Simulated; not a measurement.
# Mn5ReZn2N2, PBE +U: a self-consistent calculation at fixed positions

Program: an electronic-structure code (development build), plane waves with its own PAW datasets. The cell is a crystal's, with a point defect. It was generated, and needn't be a real material.

## Input

Lengths are in Å, energies in eV and positions fractional. Keys for the starting density, mixing and convergence are left out.

```yaml
crystal:
  lattice:
    - [3.817671, -0.081209, -3.775398]
    - [-0.065521, 3.762533, 0.015688]
    - [4.054723, -0.049833, 4.012451]
  atoms:
    - { symbol: Mn, position: [0.252116, 0.518942, 0.73946], spin: 4.5 }
    - { symbol: Mn, position: [0.734049, 0.493191, 0.232617], spin: 4.5 }
    - { symbol: Re, position: [0.011311, 0.992026, 0.502237], spin: 2.0 }
    - { symbol: Mn, position: [0.500203, 0.995634, 0.001817], spin: -4.5 }
    - { symbol: Mn, position: [0.218485, 0.502788, 0.257617], spin: -4.5 }
    - { symbol: Mn, position: [0.739162, 0.486463, 0.748993], spin: -4.5 }
    - { symbol: Zn, position: [0.001681, 0.009115, 0.995937] }
    - { symbol: Zn, position: [0.503786, 0.97284, 0.491955] }
    - { symbol: "N", position: [0.00105, 0.491932, 0.504376] }
    - { symbol: "N", position: [0.495874, 0.506254, 0.99464] }
kpoints:
  mp_grid: { grid: [4, 5, 3], shift: [0.0, 0.5, 0.0] }
magnetization:
  spin_polarized: true
  magnetic_field: -111.35
scf:
  occupations: { method: fermi_dirac }
hamiltonian:
  pseudopotentials: { kind: paw }
  xc: pbe
  hubbard:
    projectors: all-electron-ortho-atomic
    sites:
      - { species: Mn, l: d, u: 7.08, j: 0.59 }
      - { species: Re, l: d, u: 2.17, j: 0.64 }
total_charge: 1
basis:
  ecutwfc: 420
```

## Result

- Free energy: -37767.5139 eV per cell, -3776.7514 eV per atom (its zero depends on the PAW datasets)
- Energy extrapolated to zero smearing: -37767.4666 eV per cell
- Valence electrons: 123
- k-points at the start of the run: 31
- Spin: collinear
- Total spin moment of the cell: about -4.1 μB

Electrons near each atom are the smooth valence density's integral over a sphere (radii in Å: Mn 1.40, Re 1.40, Zn 1.40, N 1.02). The spheres may overlap, only waves up to 11 Å⁻¹ are summed, and the values aren't ionic charges. The spin moments are the program's own, from other spheres that don't overlap.

| Atom | Electrons | Spin moment, μB |
|---|---|---|
| Mn 1 | 14.92 | 3.52 |
| Mn 2 | 14.78 | 3.54 |
| Re 3 | 14.45 | -0.04 |
| Mn 4 | 15.02 | -3.42 |
| Mn 5 | 15.00 | -3.41 |
| Mn 6 | 14.86 | -3.57 |
| Zn 7 | 11.55 | 0.02 |
| Zn 8 | 11.61 | 0.02 |
| N 9 | 5.57 | 0.02 |
| N 10 | 5.36 | 0.04 |

Long-wave Fourier components of the smooth valence density, as its integral over the cell times exp(-iG·r), in electrons:

| h k l | d, Å | Re | Im |
|---|---|---|---|
| 0 0 1 | 5.703 | 0.58 | 0.10 |
| 1 0 0 | 5.367 | -0.64 | -0.73 |
| 1 0 1 | 3.929 | -11.1 | 1.80 |
| 1 0 -1 | 3.889 | -11.3 | 4.05 |
| 0 1 0 | 3.761 | -13.6 | 1.97 |
| 0 1 -1 | 3.166 | 2.57 | -1.57 |
| 1 -1 0 | 3.125 | -4.70 | 1.49 |
| 0 1 1 | 3.114 | 1.53 | -2.31 |
| 1 1 0 | 3.037 | 0.75 | -2.50 |
| 0 0 2 | 2.852 | 0.97 | -1.83 |
| 1 -1 1 | 2.765 | 5.19 | -0.88 |
| 1 -1 -1 | 2.716 | 5.25 | -3.23 |
| 1 1 -1 | 2.690 | 5.22 | -5.42 |
| 2 0 0 | 2.683 | 1.22 | -8.19 |

This state isn't known to be the ground state.
